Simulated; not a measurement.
# I16B15C, PBEsol: a self-consistent calculation at fixed positions

Program: an electronic-structure code (development build), plane waves with its own PAW datasets. The cell is a crystal's, with a point defect. It was generated, and needn't be a real material.

## Input

Lengths are in Å, energies in eV and positions fractional. Keys for the starting density, mixing and convergence are left out.

```yaml
crystal:
  lattice:
    - [2.974297, -2.751118, 6.082106]
    - [0.038925, -8.493461, -3.180568]
    - [11.455339, 2.672251, -2.859561]
  atoms:
    - { symbol: I, position: [0.418706, 0.586291, 0.153316] }
    - { symbol: I, position: [0.373475, 0.334067, 0.389272] }
    - { symbol: I, position: [0.411321, 0.101175, 0.669585] }
    - { symbol: I, position: [0.390738, 0.838024, 0.895435] }
    - { symbol: I, position: [0.902811, 0.948047, 0.776048] }
    - { symbol: I, position: [0.876359, 0.725718, 0.018242] }
    - { symbol: I, position: [0.904643, 0.452214, 0.290646] }
    - { symbol: I, position: [0.839321, 0.218073, 0.545276] }
    - { symbol: I, position: [0.130009, 0.765512, 0.455519] }
    - { symbol: I, position: [0.11627, 0.520285, 0.717166] }
    - { symbol: I, position: [0.086257, 0.2869, 0.96727] }
    - { symbol: I, position: [0.115714, 0.031674, 0.219561] }
    - { symbol: I, position: [0.638646, 0.148601, 0.090799] }
    - { symbol: I, position: [0.618634, 0.905736, 0.340703] }
    - { symbol: I, position: [0.608114, 0.672579, 0.595891] }
    - { symbol: I, position: [0.656181, 0.422867, 0.847974] }
    - { symbol: B, position: [0.958288, 0.014095, 0.018686] }
    - { symbol: B, position: [0.993416, 0.740958, 0.253039] }
    - { symbol: B, position: [0.995786, 0.500158, 0.487218] }
    - { symbol: B, position: [0.990983, 0.267882, 0.754279] }
    - { symbol: B, position: [0.509479, 0.370041, 0.625444] }
    - { symbol: C, position: [0.514211, 0.137635, 0.878177] }
    - { symbol: B, position: [0.476592, 0.866213, 0.123232] }
    - { symbol: B, position: [0.485939, 0.615101, 0.378334] }
    - { symbol: B, position: [0.735467, 0.179578, 0.310811] }
    - { symbol: B, position: [0.742065, 0.943249, 0.555293] }
    - { symbol: B, position: [0.790213, 0.683623, 0.812647] }
    - { symbol: B, position: [0.767211, 0.430531, 0.072715] }
    - { symbol: B, position: [0.257288, 0.572226, 0.924392] }
    - { symbol: B, position: [0.220646, 0.339608, 0.178993] }
    - { symbol: B, position: [0.230621, 0.068283, 0.422939] }
    - { symbol: B, position: [0.247755, 0.810086, 0.67952] }
kpoints:
  mp_grid: { grid: [3, 2, 2], shift: [0.5, 0.5, 0.5] }
magnetization:
  spin_polarized: false
scf:
  occupations: { method: fermi_dirac }
  lower_state_search: "off"
hamiltonian:
  pseudopotentials: { kind: paw }
  xc: pbesol
basis:
  ecutwfc: 420
```

## Result

- Free energy: -121397.7659 eV per cell, -3793.6802 eV per atom (its zero depends on the PAW datasets)
- Energy extrapolated to zero smearing: -121397.6540 eV per cell
- Valence electrons: 321
- k-points at the start of the run: 6
- Spin: not polarised

Electrons near each atom are the smooth valence density's integral over a sphere (radii in Å: I 1.40, B 1.15, C 1.06). The spheres may overlap, only waves up to 11 Å⁻¹ are summed, and the values aren't ionic charges.

| Atom | Electrons |
|---|---|
| I 1 | 14.98 |
| I 2 | 14.97 |
| I 3 | 14.95 |
| I 4 | 14.96 |
| I 5 | 14.96 |
| I 6 | 14.98 |
| I 7 | 15.00 |
| I 8 | 14.98 |
| I 9 | 14.97 |
| I 10 | 14.98 |
| I 11 | 14.97 |
| I 12 | 14.97 |
| I 13 | 14.97 |
| I 14 | 14.97 |
| I 15 | 14.97 |
| I 16 | 14.95 |
| B 17 | 2.08 |
| B 18 | 1.98 |
| B 19 | 2.06 |
| B 20 | 2.06 |
| B 21 | 2.01 |
| C 22 | 2.97 |
| B 23 | 2.00 |
| B 24 | 2.01 |
| B 25 | 2.02 |
| B 26 | 2.04 |
| B 27 | 2.10 |
| B 28 | 2.04 |
| B 29 | 1.98 |
| B 30 | 2.04 |
| B 31 | 1.99 |
| B 32 | 2.00 |

Long-wave Fourier components of the smooth valence density, as its integral over the cell times exp(-iG·r), in electrons:

| h k l | d, Å | Re | Im |
|---|---|---|---|
| 0 0 1 | 11.940 | 2.58 | 2.16 |
| 0 1 0 | 8.978 | -1.33 | -0.04 |
| 0 1 -1 | 7.660 | 3.66 | -0.29 |
| 1 0 0 | 7.246 | 0.35 | 10.7 |
| 0 1 1 | 6.773 | -3.50 | -0.95 |
| 1 0 1 | 6.534 | -1.10 | 4.95 |
| 0 0 2 | 5.970 | -7.47 | 6.65 |
| 1 0 -1 | 5.904 | 9.26 | 4.78 |
| 1 1 0 | 5.861 | -0.87 | -0.87 |
| 1 -1 0 | 5.440 | -9.59 | 6.61 |
| 0 1 -2 | 5.292 | 2.17 | 6.49 |
| 1 -1 1 | 5.286 | 10.5 | -6.04 |
| 1 1 1 | 5.280 | 1.58 | -11.1 |
| 1 1 -1 | 5.242 | 0.45 | -5.32 |

This state isn't known to be the ground state.
